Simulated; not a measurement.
# CeCuGa3, PBE: a self-consistent calculation at fixed positions

Program: an electronic-structure code (development build), plane waves with its own PAW datasets. The cell matches entry 4344612 of the Crystallography Open Database, at 0.982 times its volume per atom.

## Input

Lengths are in Å, energies in eV and positions fractional. Keys for the starting density, mixing and convergence are left out.

```yaml
crystal:
  lattice:
    - [0.0, 4.223616, 0.0]
    - [4.223616, 0.0, 0.0]
    - [2.111808, 2.111808, -5.18779]
  atoms:
    - { symbol: Ce, position: [0.1365, 0.1365, 0.727] }
    - { symbol: Cu, position: [0.5221, 0.5221, 0.9558] }
    - { symbol: Ga, position: [0.8858, 0.3858, 0.2284] }
    - { symbol: Ga, position: [0.3858, 0.8858, 0.2284] }
    - { symbol: Ga, position: [0.7504, 0.7504, 0.4992] }
kpoints:
  mp_grid: { grid: [5, 5, 4], shift: [0.5, 0.5, 0.5] }
magnetization:
  spin_polarized: false
scf:
  occupations: { method: fermi_dirac }
  lower_state_search: "off"
hamiltonian:
  pseudopotentials: { kind: paw }
  xc: pbe
basis:
  ecutwfc: 420
```

## Result

- Free energy: -24552.1729 eV per cell, -4910.4346 eV per atom (its zero depends on the PAW datasets)
- Energy extrapolated to zero smearing: -24552.0530 eV per cell
- Valence electrons: 70
- k-points at the start of the run: 30
- Spin: not polarised

Electrons near each atom are the smooth valence density's integral over a sphere (radii in Å: Ce 1.40, Cu 1.40, Ga 1.40). The spheres may overlap, only waves up to 11 Å⁻¹ are summed, and the values aren't ionic charges.

| Atom | Electrons |
|---|---|
| Ce 1 | 9.26 |
| Cu 2 | 18.81 |
| Ga 3 | 12.22 |
| Ga 4 | 12.22 |
| Ga 5 | 12.43 |

Long-wave Fourier components of the smooth valence density, as its integral over the cell times exp(-iG·r), in electrons:

| h k l | d, Å | Re | Im |
|---|---|---|---|
| 0 0 1 | 5.188 | 7.14 | -9.33 |
| 0 1 0 | 3.912 | -11.7 | 7.60 |
| 0 1 1 | 3.912 | -11.7 | -7.60 |
| 1 0 0 | 3.912 | -11.7 | 7.60 |
| 1 0 1 | 3.912 | -11.7 | -7.60 |
| 1 1 1 | 2.986 | 9.86 | 0.00 |
| 1 -1 0 | 2.986 | 9.86 | 0.00 |
| 0 1 2 | 2.676 | -15.7 | 4.91 |
| 0 1 -1 | 2.676 | -15.7 | -4.91 |
| 1 0 2 | 2.676 | -15.7 | 4.91 |
| 1 0 -1 | 2.676 | -15.7 | -4.91 |
| 0 0 2 | 2.594 | 0.56 | 1.80 |
| 1 1 0 | 2.588 | 1.90 | -23.5 |
| 1 1 2 | 2.588 | 1.89 | 23.5 |

This state isn't known to be the ground state.
